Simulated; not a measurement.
# In3Ce3Pd3, r2SCAN +U: a self-consistent calculation at fixed positions

Program: an electronic-structure code (development build), plane waves with its own PAW datasets. The cell matches entry 2203669 of the Crystallography Open Database, at 1.014 times its volume per atom.

## Input

Lengths are in Å, energies in eV and positions fractional. Keys for the starting density, mixing and convergence are left out.

```yaml
crystal:
  lattice:
    - [7.73810391, 0.0, 0.0]
    - [-3.86905196, 6.70139125, 0.0]
    - [0.0, 0.0, 4.03700083]
  atoms:
    - { symbol: In, position: [0.2487, 0.0, 0.5] }
    - { symbol: In, position: [0.7513, 0.7513, 0.5] }
    - { symbol: In, position: [0.0, 0.2487, 0.5] }
    - { symbol: Ce, position: [0.5868, 0.0, 0.0] }
    - { symbol: Ce, position: [0.4132, 0.4132, 0.0] }
    - { symbol: Ce, position: [0.0, 0.5868, 0.0] }
    - { symbol: Pd, position: [0.3333, 0.6667, 0.5] }
    - { symbol: Pd, position: [0.6667, 0.3333, 0.5] }
    - { symbol: Pd, position: [0.0, 0.0, 0.0] }
kpoints:
  mp_grid: { grid: [3, 3, 5], shift: [0.0, 0.0, 0.0] }
magnetization:
  spin_polarized: true
scf:
  occupations: { method: fermi_dirac }
hamiltonian:
  pseudopotentials: { kind: paw }
  xc: r2scan
  hubbard:
    projectors: all-electron-ortho-atomic
    sites: [{ species: Ce, l: f, u: 6.93, j: 0.54 }]
basis:
  ecutwfc: 500
```

## Result

- Free energy: -57568.1299 eV per cell, -6396.4589 eV per atom (its zero depends on the PAW datasets)
- Energy extrapolated to zero smearing: -57568.0353 eV per cell
- Valence electrons: 129
- k-points at the start of the run: 12
- Spin: collinear
- Total spin moment of the cell: about 3.5 μB

Electrons near each atom are the smooth valence density's integral over a sphere (radii in Å: In 1.40, Ce 1.40, Pd 1.40). The spheres may overlap, only waves up to 11 Å⁻¹ are summed, and the values aren't ionic charges. The spin moments are the program's own, from other spheres that don't overlap.

| Atom | Electrons | Spin moment, μB |
|---|---|---|
| In 1 | 11.58 | 0.00 |
| In 2 | 11.58 | 0.00 |
| In 3 | 11.58 | 0.00 |
| Ce 4 | 9.30 | 1.03 |
| Ce 5 | 9.30 | 1.03 |
| Ce 6 | 9.30 | 1.03 |
| Pd 7 | 17.38 | 0.00 |
| Pd 8 | 17.38 | 0.00 |
| Pd 9 | 17.41 | 0.01 |

Long-wave Fourier components of the smooth valence density, as its integral over the cell times exp(-iG·r), in electrons:

| h k l | d, Å | Re | Im |
|---|---|---|---|
| 1 -1 0 | 6.701 | 4.82 | 0.00 |
| 0 1 0 | 6.701 | 4.84 | 0.00 |
| 1 0 0 | 6.701 | 4.84 | 0.00 |
| 0 0 1 | 4.037 | -22.1 | 0.00 |
| 1 -2 0 | 3.869 | 24.2 | -5.79 |
| 2 -1 0 | 3.869 | 24.2 | 5.79 |
| 1 1 0 | 3.869 | 24.2 | -5.79 |
| 1 -1 1 | 3.458 | 13.3 | 0.00 |
| 1 -1 -1 | 3.458 | 13.3 | 0.00 |
| 0 1 1 | 3.458 | 13.3 | 0.00 |
| 0 1 -1 | 3.458 | 13.3 | 0.00 |
| 1 0 1 | 3.458 | 13.3 | 0.00 |
| 1 0 -1 | 3.458 | 13.3 | 0.00 |
| 2 -2 0 | 3.351 | 2.07 | 0.00 |

This state isn't known to be the ground state. An open f shell has many self-consistent states, and a run often ends in a higher one.
